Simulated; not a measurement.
# Si2Pb8Fe4, a composed functional +U: a self-consistent calculation at fixed positions

Program: an electronic-structure code (development build), plane waves with its own PAW datasets. The cell is a known structure type with other elements put in, at an estimated volume. It was generated, and needn't be a real material.

## Input

Lengths are in Å, energies in eV and positions fractional. Keys for the starting density, mixing and convergence are left out.

```yaml
crystal:
  lattice:
    - [0.0, 5.488166, 5.488166]
    - [5.488166, 0.0, 5.488166]
    - [5.488166, 5.488166, 0.0]
  atoms:
    - { symbol: Si, position: [0.125, 0.125, 0.125] }
    - { symbol: Si, position: [0.875, 0.875, 0.875] }
    - { symbol: Pb, position: [0.2409, 0.2409, 0.2409] }
    - { symbol: Pb, position: [0.2227, 0.7591, 0.7591] }
    - { symbol: Pb, position: [0.2409, 0.2409, 0.7773] }
    - { symbol: Pb, position: [0.7591, 0.2227, 0.7591] }
    - { symbol: Pb, position: [0.7773, 0.2409, 0.2409] }
    - { symbol: Pb, position: [0.7591, 0.7591, 0.7591] }
    - { symbol: Pb, position: [0.2409, 0.7773, 0.2409] }
    - { symbol: Pb, position: [0.7591, 0.7591, 0.2227] }
    - { symbol: Fe, position: [0.5, 0.5, 0.5] }
    - { symbol: Fe, position: [0.0, 0.5, 0.5] }
    - { symbol: Fe, position: [0.5, 0.5, 0.0] }
    - { symbol: Fe, position: [0.5, 0.0, 0.5] }
kpoints:
  mp_grid: { grid: [3, 3, 3], shift: [0.0, 0.0, 0.0] }
magnetization:
  spin_polarized: false
scf:
  occupations: { method: fermi_dirac, width: 0.1071 }
  lower_state_search: "off"
hamiltonian:
  pseudopotentials: { kind: paw }
  xc: { exchange: { b88: 0.87, rpbe: 0.13 }, correlation: lda }
  hubbard:
    projectors: all-electron-ortho-atomic
    sites: [{ species: Fe, l: d, u_eff: 3.11 }]
basis:
  ecutwfc: 420
```

## Result

- Free energy: -115681.9691 eV per cell, -8262.9978 eV per atom (its zero depends on the PAW datasets)
- Energy extrapolated to zero smearing: -115681.6836 eV per cell
- Valence electrons: 184
- k-points at the start of the run: 4
- Spin: not polarised

Electrons near each atom are the smooth valence density's integral over a sphere (radii in Å: Si 1.40, Pb 1.40, Fe 1.40). The spheres may overlap, only waves up to 11 Å⁻¹ are summed, and the values aren't ionic charges.

| Atom | Electrons |
|---|---|
| Si 1 | 4.87 |
| Si 2 | 4.87 |
| Pb 3 | 12.33 |
| Pb 4 | 12.33 |
| Pb 5 | 12.33 |
| Pb 6 | 12.33 |
| Pb 7 | 12.33 |
| Pb 8 | 12.33 |
| Pb 9 | 12.33 |
| Pb 10 | 12.33 |
| Fe 11 | 15.33 |
| Fe 12 | 15.33 |
| Fe 13 | 15.33 |
| Fe 14 | 15.33 |

Eigenvalues of the Hubbard occupation matrices (for one spin):

- Fe 11 3d: 0.33 0.33 0.95 0.95 0.95
- Fe 12 3d: 0.33 0.33 0.95 0.95 0.95
- Fe 13 3d: 0.33 0.33 0.95 0.95 0.95
- Fe 14 3d: 0.33 0.33 0.95 0.95 0.95

Long-wave Fourier components of the smooth valence density, as its integral over the cell times exp(-iG·r), in electrons:

| h k l | d, Å | Re | Im |
|---|---|---|---|
| 0 0 1 | 6.337 | -17.1 | 0.00 |
| 0 1 0 | 6.337 | -17.1 | 0.00 |
| 1 0 0 | 6.337 | -17.1 | 0.00 |
| 1 1 1 | 6.337 | 17.1 | 0.00 |
| 1 2 1 | 3.881 | -4.95 | 0.00 |
| 2 1 1 | 3.881 | -4.95 | 0.00 |
| 0 1 -1 | 3.881 | 4.95 | 0.00 |
| 1 0 -1 | 3.881 | 4.95 | 0.00 |
| 1 1 2 | 3.881 | -4.95 | 0.00 |
| 1 -1 0 | 3.881 | 4.95 | 0.00 |
| 0 1 2 | 3.309 | -28.3 | 0.00 |
| 0 2 1 | 3.309 | -28.3 | 0.00 |
| 1 0 2 | 3.309 | -28.3 | 0.00 |
| 1 2 2 | 3.309 | -28.3 | 0.00 |

A later search on this cell and these settings reached a state 19 meV per atom lower, so the state above isn't the ground state.
